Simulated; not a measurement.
# Pb6Lu2, PBE: a self-consistent calculation at fixed positions

Program: an electronic-structure code (development build), plane waves with its own PAW datasets. The cell is a slab in vacuum. It was generated, and needn't be a real material.

## Input

Lengths are in Å, energies in eV and positions fractional. Keys for the starting density, mixing and convergence are left out.

```yaml
crystal:
  lattice:
    - [4.679618, 0.0, 0.0]
    - [-0.014349, -4.691143, 0.0]
    - [0.0, 0.0, 24.26999243]
  atoms:
    - { symbol: Pb, position: [0.571129, 0.52248, 0.36832298] }
    - { symbol: Pb, position: [0.535386, 0.469275, 0.55693038] }
    - { symbol: Pb, position: [0.501991, 0.972926, 0.45787399] }
    - { symbol: Pb, position: [0.516553, 0.021434, 0.64797326] }
    - { symbol: Pb, position: [0.964735, 0.492357, 0.45376038] }
    - { symbol: Pb, position: [0.98282, 0.452662, 0.64977327] }
    - { symbol: Lu, position: [0.008258, 0.011099, 0.35022673] }
    - { symbol: Lu, position: [0.993623, 0.982382, 0.54916123] }
kpoints:
  mp_grid: { grid: [4, 4, 1], shift: [0.0, 0.5, 0.0] }
magnetization:
  spin_polarized: false
scf:
  occupations: { method: fermi_dirac, width: 0.0674 }
  lower_state_search: "off"
hamiltonian:
  pseudopotentials: { kind: paw }
  xc: pbe
efield:
  axis: 3
  dipole_correction: true
basis:
  ecutwfc: 420
```

## Result

- Free energy: -100901.6887 eV per cell, -12612.7111 eV per atom (its zero depends on the PAW datasets)
- Energy extrapolated to zero smearing: -100901.6488 eV per cell
- Valence electrons: 134
- k-points at the start of the run: 8
- Spin: not polarised

Electrons near each atom are the smooth valence density's integral over a sphere (radii in Å: Pb 1.40, Lu 1.40). The spheres may overlap, only waves up to 11 Å⁻¹ are summed, and the values aren't ionic charges.

| Atom | Electrons |
|---|---|
| Pb 1 | 12.19 |
| Pb 2 | 12.16 |
| Pb 3 | 12.13 |
| Pb 4 | 12.07 |
| Pb 5 | 12.18 |
| Pb 6 | 12.06 |
| Lu 7 | 22.70 |
| Lu 8 | 22.85 |

Long-wave Fourier components of the smooth valence density, as its integral over the cell times exp(-iG·r), in electrons:

| h k l | d, Å | Re | Im |
|---|---|---|---|
| 0 0 1 | 24.270 | -104 | -3.14 |
| 0 0 2 | 12.135 | 36.2 | 2.14 |
| 0 0 3 | 8.090 | 19.0 | 4.31 |
| 0 0 4 | 6.067 | -29.7 | -13.4 |
| 0 0 5 | 4.854 | 4.74 | 19.2 |
| 0 1 0 | 4.691 | 20.8 | -2.88 |
| 1 0 0 | 4.680 | 21.4 | 11.4 |
| 0 1 1 | 4.606 | -11.6 | -4.76 |
| 0 1 -1 | 4.606 | -19.3 | 6.68 |
| 1 0 1 | 4.595 | -15.2 | -16.0 |
| 1 0 -1 | 4.595 | -15.9 | -2.01 |
| 0 1 2 | 4.376 | -0.70 | 6.12 |
| 0 1 -2 | 4.376 | 8.83 | -0.08 |
| 1 0 2 | 4.366 | 2.43 | 8.78 |

This state isn't known to be the ground state.
